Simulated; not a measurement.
# Ba2HgC2, revPBE: a self-consistent calculation at fixed positions

Program: an electronic-structure code (development build), plane waves with its own PAW datasets. The cell is a known structure type with other elements put in, at an estimated volume. It was generated, and needn't be a real material.

## Input

Lengths are in Å, energies in eV and positions fractional. Keys for the starting density, mixing and convergence are left out.

```yaml
crystal:
  lattice:
    - [0.0, 3.959502, 0.0]
    - [3.959502, 0.0, 0.0]
    - [1.979751, 1.979751, -6.995658]
  atoms:
    - { symbol: Ba, position: [0.331, 0.331, 0.338] }
    - { symbol: Ba, position: [0.669, 0.669, 0.662] }
    - { symbol: Hg, position: [0.0, 0.0, 0.0] }
    - { symbol: C, position: [0.141, 0.141, 0.718] }
    - { symbol: C, position: [0.859, 0.859, 0.282] }
kpoints:
  mp_grid: { grid: [5, 5, 3], shift: [0.0, 0.0, 0.0] }
magnetization:
  spin_polarized: false
scf:
  occupations: { method: tetrahedron }
  lower_state_search: "off"
hamiltonian:
  pseudopotentials: { kind: paw }
  xc: revpbe
basis:
  ecutwfc: 420
```

## Result

- Free energy: -26235.9740 eV per cell, -5247.1948 eV per atom (its zero depends on the PAW datasets)
- Valence electrons: 48
- k-points at the start of the run: 24
- Spin: not polarised

Electrons near each atom are the smooth valence density's integral over a sphere (radii in Å: Ba 1.40, Hg 1.40, C 1.06). The spheres may overlap, only waves up to 11 Å⁻¹ are summed, and the values aren't ionic charges.

| Atom | Electrons |
|---|---|
| Ba 1 | 7.51 |
| Ba 2 | 7.51 |
| Hg 3 | 19.08 |
| C 4 | 3.68 |
| C 5 | 3.68 |

Long-wave Fourier components of the smooth valence density, as its integral over the cell times exp(-iG·r), in electrons:

| h k l | d, Å | Re | Im |
|---|---|---|---|
| 0 0 1 | 6.996 | 8.24 | 0.00 |
| 0 1 0 | 3.810 | 13.7 | 0.00 |
| 0 1 1 | 3.810 | 13.7 | 0.00 |
| 1 0 0 | 3.810 | 13.7 | 0.00 |
| 1 0 1 | 3.810 | 13.7 | 0.00 |
| 0 0 2 | 3.498 | 4.65 | 0.00 |
| 0 1 2 | 3.018 | 15.1 | 0.00 |
| 0 1 -1 | 3.018 | 15.1 | 0.00 |
| 1 0 2 | 3.018 | 15.1 | 0.00 |
| 1 0 -1 | 3.018 | 15.1 | 0.00 |
| 1 1 1 | 2.800 | 22.1 | 0.00 |
| 1 -1 0 | 2.800 | 22.1 | 0.00 |
| 1 1 0 | 2.599 | 7.24 | 0.00 |
| 1 1 2 | 2.599 | 7.24 | 0.00 |

This state isn't known to be the ground state.
